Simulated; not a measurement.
# O2Pt, PBE: a self-consistent calculation at fixed positions

Program: an electronic-structure code (development build), plane waves with its own PAW datasets. The cell is a known structure type with other elements put in, at an estimated volume. It was generated, and needn't be a real material.

## Input

Lengths are in Å, energies in eV and positions fractional. Keys for the starting density, mixing and convergence are left out.

```yaml
crystal:
  lattice:
    - [0.0, 2.24809, 2.24809]
    - [2.24809, 0.0, 2.24809]
    - [2.24809, 2.24809, 0.0]
  atoms:
    - { symbol: O, position: [0.25, 0.25, 0.25] }
    - { symbol: O, position: [0.75, 0.75, 0.75] }
    - { symbol: Pt, position: [0.0, 0.0, 0.0] }
kpoints:
  mp_grid: { grid: [7, 7, 7], shift: [0.0, 0.0, 0.0] }
magnetization:
  spin_polarized: false
scf:
  occupations: { method: cold, width: 0.1069 }
  lower_state_search: "off"
hamiltonian:
  pseudopotentials: { kind: paw }
  xc: pbe
basis:
  ecutwfc: 420
```

## Result

- Free energy: -13649.0187 eV per cell, -4549.6729 eV per atom (its zero depends on the PAW datasets)
- Energy extrapolated to zero smearing: -13649.0180 eV per cell
- Valence electrons: 30
- k-points at the start of the run: 20
- Spin: not polarised

Electrons near each atom are the smooth valence density's integral over a sphere (radii in Å: O 0.95, Pt 1.40). The spheres may overlap, only waves up to 11 Å⁻¹ are summed, and the values aren't ionic charges.

| Atom | Electrons |
|---|---|
| O 1 | 6.03 |
| O 2 | 6.03 |
| Pt 3 | 18.68 |

Long-wave Fourier components of the smooth valence density, as the integral over the cell of the density times exp(-iG·r), in electrons:

| h k l | d, Å | Re | Im |
|---|---|---|---|
| 0 1 0 | 2.596 | 9.31 | 0.00 |
| 1 0 0 | 2.596 | 9.31 | 0.00 |
| 1 1 1 | 2.596 | 9.31 | 0.00 |
| 0 0 1 | 2.596 | 9.31 | 0.00 |
| 0 1 1 | 2.248 | 0.74 | 0.00 |
| 1 0 1 | 2.248 | 0.74 | 0.00 |
| 1 1 0 | 2.248 | 0.74 | 0.00 |
| 1 -1 0 | 1.590 | 8.14 | 0.00 |
| 0 1 -1 | 1.590 | 8.14 | 0.00 |
| 1 0 -1 | 1.590 | 8.14 | 0.00 |
| 1 2 1 | 1.590 | 8.14 | 0.00 |
| 2 1 1 | 1.590 | 8.14 | 0.00 |
| 1 1 2 | 1.590 | 8.14 | 0.00 |
| 0 2 1 | 1.356 | 2.43 | 0.00 |

This state isn't known to be the ground state.
